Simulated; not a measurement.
# C2Rb2Pt, PBE: a self-consistent calculation at fixed positions

Program: an electronic-structure code (development build), plane waves with its own PAW datasets. The cell is a slab in vacuum. It was generated, and needn't be a real material.

## Input

Lengths are in Å, energies in eV and positions fractional. Keys for the starting density, mixing and convergence are left out.

```yaml
crystal:
  lattice:
    - [7.586298, 0.0, 0.0]
    - [1.496398, 7.245214, 0.0]
    - [0.0, 0.0, 14.986919]
  atoms:
    - { symbol: C, position: [0.807077, 0.817811, 0.083595] }
    - { symbol: C, position: [0.901473, 0.909975, 0.042229] }
    - { symbol: Rb, position: [0.428236, 0.112671, 0.101284] }
    - { symbol: Rb, position: [0.281393, 0.617256, 0.022207] }
    - { symbol: Pt, position: [0.657585, 0.676506, 0.146828] }
kpoints:
  mp_grid: { grid: [3, 3, 1], shift: [0.0, 0.0, 0.0] }
magnetization:
  spin_polarized: false
scf:
  occupations: { method: fermi_dirac }
  lower_state_search: "off"
hamiltonian:
  pseudopotentials: { kind: paw }
  xc: pbe
basis:
  ecutwfc: 420
```

## Result

- Free energy: -19555.0864 eV per cell, -3911.0173 eV per atom (its zero depends on the PAW datasets)
- Energy extrapolated to zero smearing: -19555.0837 eV per cell
- Valence electrons: 44
- k-points at the start of the run: 5
- Spin: not polarised

Electrons near each atom are the smooth valence density's integral over a sphere (radii in Å: C 1.06, Rb 1.40, Pt 1.40). The spheres may overlap, only waves up to 11 Å⁻¹ are summed, and the values aren't ionic charges.

| Atom | Electrons |
|---|---|
| C 1 | 4.32 |
| C 2 | 4.07 |
| Rb 3 | 7.43 |
| Rb 4 | 7.43 |
| Pt 5 | 16.96 |

Long-wave Fourier components of the smooth valence density, as its integral over the cell times exp(-iG·r), in electrons:

| h k l | d, Å | Re | Im |
|---|---|---|---|
| 0 0 1 | 14.987 | 33.3 | -23.5 |
| 0 0 2 | 7.494 | 10.3 | -30.6 |
| 1 0 0 | 7.429 | -12.6 | 9.40 |
| 0 1 0 | 7.245 | -2.21 | 20.7 |
| 1 0 1 | 6.657 | 2.49 | 13.7 |
| 1 0 -1 | 6.657 | -18.1 | -5.77 |
| 0 1 1 | 6.523 | 11.0 | 16.3 |
| 0 1 -1 | 6.523 | -12.5 | 13.1 |
| 1 1 0 | 5.807 | -10.0 | -2.00 |
| 1 1 1 | 5.415 | -12.2 | 12.6 |
| 1 1 -1 | 5.415 | 1.86 | -7.67 |
| 1 0 2 | 5.276 | 13.8 | 4.61 |
| 1 0 -2 | 5.276 | -9.11 | -18.8 |
| 0 1 2 | 5.209 | 15.7 | 2.84 |

This state isn't known to be the ground state.
